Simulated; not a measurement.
# Se4O4H4F4, a composed functional: a self-consistent calculation at fixed positions

Program: an electronic-structure code (development build), plane waves with its own PAW datasets. The cell is a known structure type with other elements put in, at an estimated volume. It was generated, and needn't be a real material.

## Input

Lengths are in Å, energies in eV and positions fractional. Keys for the starting density, mixing and convergence are left out.

```yaml
crystal:
  lattice:
    - [11.23624, 0.0, 0.0]
    - [0.0, 3.419319, 0.0]
    - [0.0, 0.0, 5.181436]
  atoms:
    - { symbol: Se, position: [0.13816, 0.75, 0.5313] }
    - { symbol: Se, position: [0.36184, 0.25, 0.0313] }
    - { symbol: Se, position: [0.63816, 0.75, 0.9687] }
    - { symbol: Se, position: [0.86184, 0.25, 0.4687] }
    - { symbol: O, position: [0.449, 0.75, 0.787] }
    - { symbol: O, position: [0.051, 0.25, 0.287] }
    - { symbol: O, position: [0.949, 0.75, 0.713] }
    - { symbol: O, position: [0.551, 0.25, 0.213] }
    - { symbol: H, position: [0.9394, 0.75, 0.9029] }
    - { symbol: H, position: [0.5606, 0.25, 0.4029] }
    - { symbol: H, position: [0.4394, 0.75, 0.5971] }
    - { symbol: H, position: [0.0606, 0.25, 0.0971] }
    - { symbol: F, position: [0.204, 0.25, 0.774] }
    - { symbol: F, position: [0.296, 0.75, 0.274] }
    - { symbol: F, position: [0.704, 0.25, 0.726] }
    - { symbol: F, position: [0.796, 0.75, 0.226] }
kpoints:
  mp_grid: { grid: [2, 5, 4], shift: [0.5, 0.5, 0.0] }
magnetization:
  spin_polarized: false
scf:
  occupations: { method: fermi_dirac }
  lower_state_search: "off"
hamiltonian:
  pseudopotentials: { kind: paw }
  xc: { exchange: { rpbe: 0.26, b88: 0.74 }, correlation: pbe }
basis:
  ecutwfc: 420
```

## Result

- Free energy: -27477.8482 eV per cell, -1717.3655 eV per atom (its zero depends on the PAW datasets)
- Energy extrapolated to zero smearing: -27477.7568 eV per cell
- Valence electrons: 120
- k-points at the start of the run: 9
- Spin: not polarised

Electrons near each atom are the smooth valence density's integral over a sphere (radii in Å: Se 1.40, O 0.95, H 0.66, F 0.96). The spheres may overlap, only waves up to 11 Å⁻¹ are summed, and the values aren't ionic charges.

| Atom | Electrons |
|---|---|
| Se 1 | 14.56 |
| Se 2 | 14.56 |
| Se 3 | 14.56 |
| Se 4 | 14.56 |
| O 5 | 5.68 |
| O 6 | 5.68 |
| O 7 | 5.68 |
| O 8 | 5.68 |
| H 9 | 0.99 |
| H 10 | 0.99 |
| H 11 | 0.99 |
| H 12 | 0.99 |
| F 13 | 6.62 |
| F 14 | 6.62 |
| F 15 | 6.62 |
| F 16 | 6.62 |

Long-wave Fourier components of the smooth valence density, as its integral over the cell times exp(-iG·r), in electrons:

| h k l | d, Å | Re | Im |
|---|---|---|---|
| 2 0 0 | 5.618 | -11.0 | 0.00 |
| 1 0 1 | 4.705 | -35.0 | 0.00 |
| 1 0 -1 | 4.705 | -35.0 | 0.00 |
| 2 0 1 | 3.809 | 9.63 | 0.00 |
| 2 0 -1 | 3.809 | -9.63 | 0.00 |
| 3 0 1 | 3.035 | 32.1 | 0.00 |
| 3 0 -1 | 3.035 | 32.1 | 0.00 |
| 2 1 0 | 2.921 | 18.2 | 0.00 |
| 2 -1 0 | 2.921 | -18.2 | 0.00 |
| 0 1 1 | 2.854 | -5.11 | 0.00 |
| 0 1 -1 | 2.854 | 5.11 | 0.00 |
| 4 0 0 | 2.809 | -25.7 | 0.00 |
| 1 1 1 | 2.766 | -32.8 | 0.00 |
| 1 1 -1 | 2.766 | -32.8 | 0.00 |

This state isn't known to be the ground state.
